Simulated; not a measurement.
# Ag2CdMgY2Na2S4, r2SCAN: a self-consistent calculation at fixed positions

Program: an electronic-structure code (development build), plane waves with its own PAW datasets. The cell is a stack of two films. It was generated, and needn't be a real material.

## Input

Lengths are in Å, energies in eV and positions fractional. Keys for the starting density, mixing and convergence are left out.

```yaml
crystal:
  lattice:
    - [4.313824, -0.034063, -0.043395]
    - [-2.127412, -3.769138, -0.020486]
    - [-0.162104, 0.181956, 16.038446]
  atoms:
    - { symbol: Ag, position: [0.195013, 0.791313, 0.029499] }
    - { symbol: Ag, position: [0.501617, 0.388847, 0.159332] }
    - { symbol: Cd, position: [0.148948, 0.684116, 0.250677] }
    - { symbol: Mg, position: [0.818403, 0.041947, 0.095022] }
    - { symbol: "Y", position: [0.816596, 0.128089, 0.403519] }
    - { symbol: "Y", position: [0.153415, 0.804823, 0.735007] }
    - { symbol: Na, position: [0.450624, 0.416244, 0.577233] }
    - { symbol: Na, position: [0.701814, 0.095089, 0.907094] }
    - { symbol: S, position: [0.194474, 0.82011, 0.499006] }
    - { symbol: S, position: [0.40775, 0.333144, 0.830274] }
    - { symbol: S, position: [0.379872, 0.350908, 0.335284] }
    - { symbol: S, position: [0.843114, 0.091276, 0.674882] }
kpoints:
  mp_grid: { grid: [5, 5, 2], shift: [0.0, 0.5, 0.0] }
magnetization:
  spin_polarized: false
scf:
  occupations: { method: gaussian, width: 0.0766 }
  lower_state_search: "off"
hamiltonian:
  pseudopotentials: { kind: paw }
  xc: r2scan
total_charge: -2
basis:
  ecutwfc: 500
```

## Result

- Free energy: -39713.7242 eV per cell, -3309.4770 eV per atom (its zero depends on the PAW datasets)
- Energy extrapolated to zero smearing: -39713.7139 eV per cell
- Valence electrons: 134
- k-points at the start of the run: 26
- Spin: not polarised

Electrons near each atom are the smooth valence density's integral over a sphere (radii in Å: Ag 1.40, Cd 1.40, Mg 1.40, Y 1.40, Na 1.40, S 1.32). The spheres may overlap, only waves up to 11 Å⁻¹ are summed, and the values aren't ionic charges.

| Atom | Electrons |
|---|---|
| Ag 1 | 18.18 |
| Ag 2 | 18.22 |
| Cd 3 | 18.88 |
| Mg 4 | 9.16 |
| Y 5 | 9.00 |
| Y 6 | 9.07 |
| Na 7 | 8.39 |
| Na 8 | 8.51 |
| S 9 | 5.44 |
| S 10 | 5.50 |
| S 11 | 5.62 |
| S 12 | 5.58 |

Long-wave Fourier components of the smooth valence density, as its integral over the cell times exp(-iG·r), in electrons:

| h k l | d, Å | Re | Im |
|---|---|---|---|
| 0 0 1 | 16.033 | 17.7 | -25.6 |
| 0 0 2 | 8.017 | -7.26 | -18.2 |
| 0 0 3 | 5.344 | -2.04 | -3.70 |
| 0 0 4 | 4.008 | 3.70 | -1.89 |
| 0 1 0 | 3.785 | 1.22 | 5.63 |
| 1 0 0 | 3.772 | -2.32 | -18.6 |
| 1 -1 0 | 3.723 | -15.0 | -11.0 |
| 0 1 -1 | 3.702 | 2.79 | -5.95 |
| 1 0 -1 | 3.696 | 6.87 | -1.20 |
| 0 1 1 | 3.666 | 12.6 | 21.0 |
| 1 0 1 | 3.649 | -8.69 | -2.15 |
| 1 -1 -1 | 3.631 | -6.90 | -10.4 |
| 1 -1 1 | 3.621 | -14.7 | -0.76 |
| 0 1 -2 | 3.453 | 12.1 | -11.6 |

This state isn't known to be the ground state.
